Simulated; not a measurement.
# Na2N2O6, PBE: a self-consistent calculation at fixed positions

Program: an electronic-structure code (development build), plane waves with its own PAW datasets. The cell is strained, with displaced atoms. It was generated, and needn't be a real material.

## Input

Lengths are in Å, energies in eV and positions fractional. Keys for the starting density, mixing and convergence are left out.

```yaml
crystal:
  lattice:
    - [4.975677, 0.051026, -0.047674]
    - [-2.443649, 4.362211, 0.054679]
    - [-2.525829, 1.476441, 5.595751]
  atoms:
    - { symbol: Na, position: [0.005638, 0.008408, 0.001842] }
    - { symbol: Na, position: [0.491089, 0.494537, 0.513293] }
    - { symbol: "N", position: [0.25455, 0.786407, 0.735344] }
    - { symbol: "N", position: [0.752232, 0.241689, 0.241304] }
    - { symbol: O, position: [0.492906, 0.751961, 0.761587] }
    - { symbol: O, position: [0.258162, 0.008355, 0.763924] }
    - { symbol: O, position: [0.028397, 0.567895, 0.742917] }
    - { symbol: O, position: [0.49359, 0.206903, 0.234128] }
    - { symbol: O, position: [0.741217, 0.988582, 0.250146] }
    - { symbol: O, position: [0.009591, 0.506836, 0.223286] }
kpoints:
  mp_grid: { grid: [4, 4, 3], shift: [0.5, 0.5, 0.0] }
magnetization:
  spin_polarized: false
scf:
  occupations: { method: fermi_dirac }
  lower_state_search: "off"
hamiltonian:
  pseudopotentials: { kind: paw }
  xc: pbe
basis:
  ecutwfc: 420
```

## Result

- Free energy: -7137.8585 eV per cell, -713.7859 eV per atom (its zero depends on the PAW datasets)
- Energy extrapolated to zero smearing: -7137.8585 eV per cell
- Valence electrons: 64
- k-points at the start of the run: 24
- Spin: not polarised

Electrons near each atom are the smooth valence density's integral over a sphere (radii in Å: Na 1.40, N 1.02, O 0.95). The spheres may overlap, only waves up to 11 Å⁻¹ are summed, and the values aren't ionic charges.

| Atom | Electrons |
|---|---|
| Na 1 | 8.41 |
| Na 2 | 8.34 |
| N 3 | 7.69 |
| N 4 | 6.84 |
| O 5 | 6.11 |
| O 6 | 6.20 |
| O 7 | 6.33 |
| O 8 | 6.13 |
| O 9 | 6.09 |
| O 10 | 5.83 |

Long-wave Fourier components of the smooth valence density, as its integral over the cell times exp(-iG·r), in electrons:

| h k l | d, Å | Re | Im |
|---|---|---|---|
| 0 0 1 | 5.560 | 2.01 | 0.65 |
| 0 1 0 | 4.228 | 2.90 | 1.96 |
| 1 0 0 | 4.213 | -0.66 | -2.35 |
| 1 -1 -1 | 4.178 | -3.08 | -1.99 |
| 0 1 1 | 3.906 | -3.47 | -1.82 |
| 1 0 -1 | 3.884 | -3.29 | 1.04 |
| 1 -1 0 | 3.778 | -3.33 | -1.16 |
| 1 -1 -2 | 3.026 | 29.5 | -0.13 |
| 1 0 1 | 3.001 | 28.2 | -0.62 |
| 0 1 -1 | 3.001 | 28.6 | 0.22 |
| 0 0 2 | 2.780 | -17.6 | -3.30 |
| 0 1 2 | 2.674 | -3.31 | 0.43 |
| 1 0 -2 | 2.663 | 0.46 | 1.27 |
| 1 -1 1 | 2.604 | 1.39 | 0.73 |

This state isn't known to be the ground state.
